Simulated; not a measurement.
# Sn2Hg3Cl8S2, r2SCAN: a self-consistent calculation at fixed positions

Program: an electronic-structure code (development build), plane waves with its own PAW datasets. The cell is a known structure type with other elements put in, at an estimated volume. It was generated, and needn't be a real material.

## Input

Lengths are in Å, energies in eV and positions fractional. Keys for the starting density, mixing and convergence are left out.

```yaml
crystal:
  lattice:
    - [0.0, 7.373895, 0.0]
    - [6.46058, -3.686947, 0.0]
    - [4.146979, 0.0, -8.266907]
  atoms:
    - { symbol: Sn, position: [0.12713, 0.25426, 0.57378] }
    - { symbol: Sn, position: [0.87287, 0.74574, 0.42622] }
    - { symbol: Hg, position: [0.5, 0.5, 0.0] }
    - { symbol: Hg, position: [0.0, 0.5, 0.0] }
    - { symbol: Hg, position: [0.5, 0.0, 0.0] }
    - { symbol: Cl, position: [0.7562, 0.0, 0.5] }
    - { symbol: Cl, position: [0.2438, 0.0, 0.5] }
    - { symbol: Cl, position: [0.45995, 0.3861, 0.71297] }
    - { symbol: Cl, position: [0.07385, 0.6139, 0.28703] }
    - { symbol: Cl, position: [0.54005, 0.6139, 0.28703] }
    - { symbol: Cl, position: [0.92615, 0.3861, 0.71297] }
    - { symbol: Cl, position: [0.95081, 0.90162, 0.8506] }
    - { symbol: Cl, position: [0.04919, 0.09838, 0.1494] }
    - { symbol: S, position: [0.62487, 0.24974, 0.1249] }
    - { symbol: S, position: [0.37513, 0.75026, 0.8751] }
kpoints:
  mp_grid: { grid: [3, 3, 2], shift: [0.0, 0.5, 0.0] }
magnetization:
  spin_polarized: false
scf:
  occupations: { method: fermi_dirac }
  lower_state_search: "off"
hamiltonian:
  pseudopotentials: { kind: paw }
  xc: r2scan
total_charge: -2
basis:
  ecutwfc: 500
```

## Result

- Free energy: -64041.1535 eV per cell, -4269.4102 eV per atom (its zero depends on the PAW datasets)
- Energy extrapolated to zero smearing: -64041.1533 eV per cell
- Valence electrons: 158
- k-points at the start of the run: 8
- Spin: not polarised

Electrons near each atom are the smooth valence density's integral over a sphere (radii in Å: Sn 1.40, Hg 1.40, Cl 1.28, S 1.32). The spheres may overlap, only waves up to 11 Å⁻¹ are summed, and the values aren't ionic charges.

| Atom | Electrons |
|---|---|
| Sn 1 | 12.10 |
| Sn 2 | 12.10 |
| Hg 3 | 18.64 |
| Hg 4 | 18.64 |
| Hg 5 | 18.63 |
| Cl 6 | 6.27 |
| Cl 7 | 6.27 |
| Cl 8 | 6.25 |
| Cl 9 | 6.25 |
| Cl 10 | 6.25 |
| Cl 11 | 6.25 |
| Cl 12 | 6.28 |
| Cl 13 | 6.28 |
| S 14 | 5.47 |
| S 15 | 5.47 |

Long-wave Fourier components of the smooth valence density, as its integral over the cell times exp(-iG·r), in electrons:

| h k l | d, Å | Re | Im |
|---|---|---|---|
| 0 0 1 | 8.267 | 29.1 | 0.00 |
| 0 1 1 | 6.221 | -5.64 | 0.00 |
| 1 -1 0 | 6.215 | 3.06 | 0.00 |
| 1 0 0 | 6.215 | 3.06 | 0.00 |
| 0 1 0 | 5.775 | -14.3 | 0.00 |
| 1 -1 -1 | 5.668 | -23.0 | 0.00 |
| 1 0 1 | 5.668 | -23.0 | 0.00 |
| 1 0 -1 | 4.476 | -33.5 | 0.00 |
| 1 -1 1 | 4.476 | -33.5 | 0.00 |
| 0 1 2 | 4.430 | -30.7 | 0.00 |
| 0 0 2 | 4.133 | 47.1 | 0.00 |
| 0 1 -1 | 3.971 | -27.4 | 0.00 |
| 1 0 2 | 3.903 | -16.2 | 0.00 |
| 1 -1 -2 | 3.903 | -16.2 | 0.00 |

This state isn't known to be the ground state.
